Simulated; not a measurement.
# Ba4Li2Ge, a composed functional: a self-consistent calculation at fixed positions

Program: an electronic-structure code (development build), plane waves with its own PAW datasets. The cell is a known structure type with other elements put in, at an estimated volume. It was generated, and needn't be a real material.

## Input

Lengths are in Å, energies in eV and positions fractional. Keys for the starting density, mixing and convergence are left out.

```yaml
crystal:
  lattice:
    - [4.080043, 0.0, 0.0]
    - [-2.040022, 3.533422, 0.0]
    - [-2.040022, 1.177807, 12.45621]
  atoms:
    - { symbol: Ba, position: [0.289, 0.711, 0.867] }
    - { symbol: Ba, position: [0.711, 0.289, 0.133] }
    - { symbol: Li, position: [0.425, 0.575, 0.275] }
    - { symbol: Li, position: [0.575, 0.425, 0.725] }
    - { symbol: Ge, position: [0.0, 0.0, 0.0] }
    - { symbol: Ba, position: [0.136, 0.864, 0.408] }
    - { symbol: Ba, position: [0.864, 0.136, 0.592] }
kpoints:
  mp_grid: { grid: [5, 5, 2], shift: [0.0, 0.0, 0.5] }
magnetization:
  spin_polarized: false
scf:
  occupations: { method: fermi_dirac }
  lower_state_search: "off"
hamiltonian:
  pseudopotentials: { kind: paw }
  xc: { exchange: r2scan, correlation: pbesol }
basis:
  ecutwfc: 500
```

## Result

- Free energy: -28611.0396 eV per cell, -4087.2914 eV per atom (its zero depends on the PAW datasets)
- Energy extrapolated to zero smearing: -28610.9352 eV per cell
- Valence electrons: 60
- k-points at the start of the run: 15
- Spin: not polarised

Electrons near each atom are the smooth valence density's integral over a sphere (radii in Å: Ba 1.40, Li 1.40, Ge 1.40). The spheres may overlap, only waves up to 11 Å⁻¹ are summed, and the values aren't ionic charges.

| Atom | Electrons |
|---|---|
| Ba 1 | 7.58 |
| Ba 2 | 7.58 |
| Li 3 | 2.76 |
| Li 4 | 2.76 |
| Ge 5 | 13.32 |
| Ba 6 | 7.57 |
| Ba 7 | 7.57 |

Long-wave Fourier components of the smooth valence density, as its integral over the cell times exp(-iG·r), in electrons:

| h k l | d, Å | Re | Im |
|---|---|---|---|
| 0 0 1 | 12.456 | 9.71 | 0.00 |
| 0 0 2 | 6.228 | 12.7 | 0.00 |
| 0 0 3 | 4.152 | 6.49 | 0.00 |
| 0 1 0 | 3.518 | 10.9 | 0.00 |
| 1 0 0 | 3.518 | 10.9 | 0.00 |
| 1 -1 -1 | 3.518 | 10.9 | 0.00 |
| 0 1 1 | 3.472 | 4.03 | 0.00 |
| 1 0 -1 | 3.472 | 4.03 | 0.00 |
| 1 -1 0 | 3.472 | 4.03 | 0.00 |
| 0 1 -1 | 3.305 | 6.30 | 0.00 |
| 1 0 1 | 3.305 | 6.30 | 0.00 |
| 1 -1 -2 | 3.305 | 6.31 | 0.00 |
| 0 1 2 | 3.194 | 2.29 | 0.00 |
| 1 0 -2 | 3.194 | 2.29 | 0.00 |

This state isn't known to be the ground state.
